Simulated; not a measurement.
# Ga2Co4Fe2Cd2Cl2O2H2, a composed functional +U: a self-consistent calculation at fixed positions

Program: an electronic-structure code (development build), plane waves with its own PAW datasets. The cell is a stack of two films. It was generated, and needn't be a real material.

## Input

Lengths are in Å, energies in eV and positions fractional. Keys for the starting density, mixing and convergence are left out.

```yaml
crystal:
  lattice:
    - [3.783999, 0.006509, 0.026156]
    - [1.897635, 3.243168, -0.054888]
    - [0.119495, -0.358539, 17.274704]
  atoms:
    - { symbol: Ga, position: [0.913813, 0.092632, 0.076695] }
    - { symbol: Ga, position: [0.236559, 0.405077, 0.289415] }
    - { symbol: Co, position: [0.565723, 0.768044, 0.027307] }
    - { symbol: Co, position: [0.895897, 0.097724, 0.229844] }
    - { symbol: Co, position: [0.254317, 0.424864, 0.129288] }
    - { symbol: Co, position: [0.568165, 0.750964, 0.337588] }
    - { symbol: Fe, position: [0.560381, 0.772082, 0.183059] }
    - { symbol: Fe, position: [0.906566, 0.083291, 0.391662] }
    - { symbol: Cd, position: [0.74455, 0.474946, 0.592709] }
    - { symbol: Cd, position: [0.117828, 0.783904, 0.852245] }
    - { symbol: Cl, position: [0.778537, 0.46266, 0.770733] }
    - { symbol: Cl, position: [0.079547, 0.807829, 0.507903] }
    - { symbol: O, position: [0.435573, 0.1115, 0.64613] }
    - { symbol: O, position: [0.452046, 0.121535, 0.908847] }
    - { symbol: H, position: [0.445645, 0.11779, 0.593786] }
    - { symbol: H, position: [0.442825, 0.096883, 0.85312] }
kpoints:
  mp_grid: { grid: [6, 6, 1], shift: [0.5, 0.0, 0.5] }
magnetization:
  spin_polarized: false
scf:
  occupations: { method: fermi_dirac }
  lower_state_search: "off"
hamiltonian:
  pseudopotentials: { kind: paw }
  xc: { exchange: { b88: 0.9, pbe: 0.1 }, correlation: lyp }
  hubbard:
    projectors: all-electron-ortho-atomic
    sites:
      - { species: Co, l: d, u_eff: 1.33 }
      - { species: Fe, l: d, u_eff: 6.96 }
basis:
  ecutwfc: 420
```

## Result

- Free energy: -56948.3636 eV per cell, -3559.2727 eV per atom (its zero depends on the PAW datasets)
- Energy extrapolated to zero smearing: -56948.2135 eV per cell
- Valence electrons: 194
- k-points at the start of the run: 18
- Spin: not polarised

Electrons near each atom are the smooth valence density's integral over a sphere (radii in Å: Ga 1.40, Co 1.39, Fe 1.40, Cd 1.40, Cl 1.28, O 0.95, H 0.66). The spheres may overlap, only waves up to 11 Å⁻¹ are summed, and the values aren't ionic charges.

| Atom | Electrons |
|---|---|
| Ga 1 | 12.66 |
| Ga 2 | 12.69 |
| Co 3 | 16.60 |
| Co 4 | 17.19 |
| Co 5 | 17.12 |
| Co 6 | 17.11 |
| Fe 7 | 15.98 |
| Fe 8 | 15.66 |
| Cd 9 | 18.73 |
| Cd 10 | 18.73 |
| Cl 11 | 6.28 |
| Cl 12 | 6.35 |
| O 13 | 5.85 |
| O 14 | 5.78 |
| H 15 | 1.29 |
| H 16 | 1.11 |

Eigenvalues of the Hubbard occupation matrices (for one spin):

- Co 3 3d: 0.67 0.80 0.83 0.85 0.89
- Co 4 3d: 0.72 0.75 0.84 0.85 0.89
- Co 5 3d: 0.70 0.73 0.85 0.87 0.90
- Co 6 3d: 0.77 0.79 0.82 0.83 0.88
- Fe 7 3d: 0.17 0.27 0.95 0.96 0.98
- Fe 8 3d: 0.10 0.39 0.96 0.97 0.97

Long-wave Fourier components of the smooth valence density, as its integral over the cell times exp(-iG·r), in electrons:

| h k l | d, Å | Re | Im |
|---|---|---|---|
| 0 0 1 | 17.262 | 14.5 | -45.9 |
| 0 0 2 | 8.631 | -16.3 | -10.6 |
| 0 0 3 | 5.754 | -3.89 | 11.6 |
| 0 0 4 | 4.316 | -35.3 | -30.8 |
| 0 0 5 | 3.452 | 17.5 | -9.16 |
| 1 1 0 | 3.272 | 12.5 | -16.8 |
| 1 0 0 | 3.261 | -1.98 | 14.9 |
| 0 1 0 | 3.238 | 7.24 | 15.1 |
| 1 0 1 | 3.224 | -3.44 | -13.7 |
| 1 1 -1 | 3.220 | -3.79 | 9.89 |
| 1 1 1 | 3.210 | -9.13 | 11.2 |
| 0 1 -1 | 3.207 | 11.7 | 22.7 |
| 1 0 -1 | 3.186 | -11.2 | -21.2 |
| 0 1 1 | 3.159 | 4.86 | 2.47 |

A later search on this cell and these settings reached a state 2.0 meV per atom lower, so the state above isn't the ground state.
